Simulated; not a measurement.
# Ni3Cl3, r2SCAN: a self-consistent calculation at fixed positions

Program: an electronic-structure code (development build), plane waves with its own PAW datasets. The cell is a known structure type with other elements put in, at an estimated volume. It was generated, and needn't be a real material.

## Input

Lengths are in Å, energies in eV and positions fractional. Keys for the starting density, mixing and convergence are left out.

```yaml
crystal:
  lattice:
    - [5.02892135, 2.90344847, 1.09696006]
    - [-5.02892135, 2.90344847, 1.09696006]
    - [0.0, -5.80689595, 1.09696006]
  atoms:
    - { symbol: Ni, position: [0.38771, 0.65096, 0.38771] }
    - { symbol: Ni, position: [0.38771, 0.38771, 0.65096] }
    - { symbol: Ni, position: [0.65096, 0.38771, 0.38771] }
    - { symbol: Cl, position: [0.11224, 0.77552, 0.11224] }
    - { symbol: Cl, position: [0.11224, 0.11224, 0.77552] }
    - { symbol: Cl, position: [0.77552, 0.11224, 0.11224] }
kpoints:
  mp_grid: { grid: [6, 6, 6], shift: [0.5, 0.5, 0.5] }
magnetization:
  spin_polarized: false
scf:
  occupations: { method: fermi_dirac }
  lower_state_search: "off"
hamiltonian:
  pseudopotentials: { kind: paw }
  xc: r2scan
basis:
  ecutwfc: 500
```

## Result

- Free energy: -20787.3200 eV per cell, -3464.5533 eV per atom (its zero depends on the PAW datasets)
- Energy extrapolated to zero smearing: -20787.1611 eV per cell
- Valence electrons: 75
- k-points at the start of the run: 28
- Spin: not polarised

Electrons near each atom are the smooth valence density's integral over a sphere (radii in Å: Ni 1.38, Cl 1.28). The spheres may overlap, only waves up to 11 Å⁻¹ are summed, and the values aren't ionic charges.

| Atom | Electrons |
|---|---|
| Ni 1 | 17.52 |
| Ni 2 | 17.52 |
| Ni 3 | 17.52 |
| Cl 4 | 6.35 |
| Cl 5 | 6.35 |
| Cl 6 | 6.35 |

Long-wave Fourier components of the smooth valence density, as its integral over the cell times exp(-iG·r), in electrons:

| h k l | d, Å | Re | Im |
|---|---|---|---|
| 0 1 -1 | 5.029 | 13.2 | 0.00 |
| 1 0 -1 | 5.029 | 13.2 | 0.00 |
| 1 -1 0 | 5.029 | 13.2 | 0.00 |
| 0 0 1 | 3.079 | -23.0 | -7.82 |
| 0 1 0 | 3.079 | -23.0 | -7.82 |
| 1 0 0 | 3.079 | -23.0 | -7.82 |
| 1 1 -2 | 2.903 | -20.3 | -20.4 |
| 1 -2 1 | 2.903 | -20.3 | -20.4 |
| 2 -1 -1 | 2.903 | -20.3 | 20.4 |
| 1 -1 1 | 2.626 | -7.67 | 16.3 |
| 1 -1 -1 | 2.626 | -7.67 | -16.3 |
| 1 1 -1 | 2.626 | -7.67 | 16.3 |
| 0 2 -2 | 2.514 | -11.9 | 0.00 |
| 2 0 -2 | 2.514 | -11.9 | 0.00 |

This state isn't known to be the ground state.
